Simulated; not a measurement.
# I2, a composed functional: a self-consistent calculation at fixed positions

Program: an electronic-structure code (development build), plane waves with its own PAW datasets. The system is an isolated atom, molecule or cluster in a periodic box.

## Input

Lengths are in Å, energies in eV and positions fractional. Keys for the starting density, mixing and convergence are left out.

```yaml
crystal:
  lattice:
    - [12.194078, 0.0, 0.0]
    - [0.0, 10.099886, 0.0]
    - [0.0, 0.0, 13.411446]
  atoms:
    - { symbol: I, position: [0.651251, 0.559208, 0.448549] }
    - { symbol: I, position: [0.850998, 0.579358, 0.603369] }
kpoints:
  mp_grid: { grid: [1, 1, 1], shift: [0.0, 0.0, 0.0] }
magnetization:
  spin_polarized: false
scf:
  occupations: { method: fermi_dirac }
  lower_state_search: "off"
hamiltonian:
  pseudopotentials: { kind: paw }
  xc: { exchange: { b88: 0.81, slater: 0.19 }, correlation: pbe }
basis:
  ecutwfc: 420
```

## Result

- Free energy: -14977.3298 eV per cell, -7488.6649 eV per atom (its zero depends on the PAW datasets)
- Energy extrapolated to zero smearing: -14977.2853 eV per cell
- Valence electrons: 34
- k-points at the start of the run: 1
- Spin: not polarised

Electrons near each atom are the smooth valence density's integral over a sphere (radii in Å: I 1.40). The spheres may overlap, only waves up to 11 Å⁻¹ are summed, and the values aren't ionic charges.

| Atom | Electrons |
|---|---|
| I 1 | 14.89 |
| I 2 | 14.89 |

Long-wave Fourier components of the smooth valence density, as its integral over the cell times exp(-iG·r), in electrons:

| h k l | d, Å | Re | Im |
|---|---|---|---|
| 0 0 1 | 13.411 | -28.8 | 4.73 |
| 1 0 0 | 12.194 | 0.19 | 26.6 |
| 0 1 0 | 10.100 | -29.1 | 13.5 |
| 1 0 1 | 9.022 | -2.40 | -13.9 |
| 1 0 -1 | 9.022 | 4.87 | -31.0 |
| 0 1 1 | 8.068 | 22.0 | -15.0 |
| 0 1 -1 | 8.068 | 27.4 | -7.63 |
| 1 1 0 | 7.778 | -10.2 | -21.6 |
| 1 -1 0 | 7.778 | 10.9 | -23.8 |
| 1 1 1 | 6.729 | 6.64 | 9.60 |
| 1 1 -1 | 6.729 | 8.09 | 28.2 |
| 1 -1 1 | 6.729 | -3.95 | 14.5 |
| 1 -1 -1 | 6.729 | -16.6 | 24.8 |
| 0 0 2 | 6.706 | 16.1 | -5.45 |

This state isn't known to be the ground state.
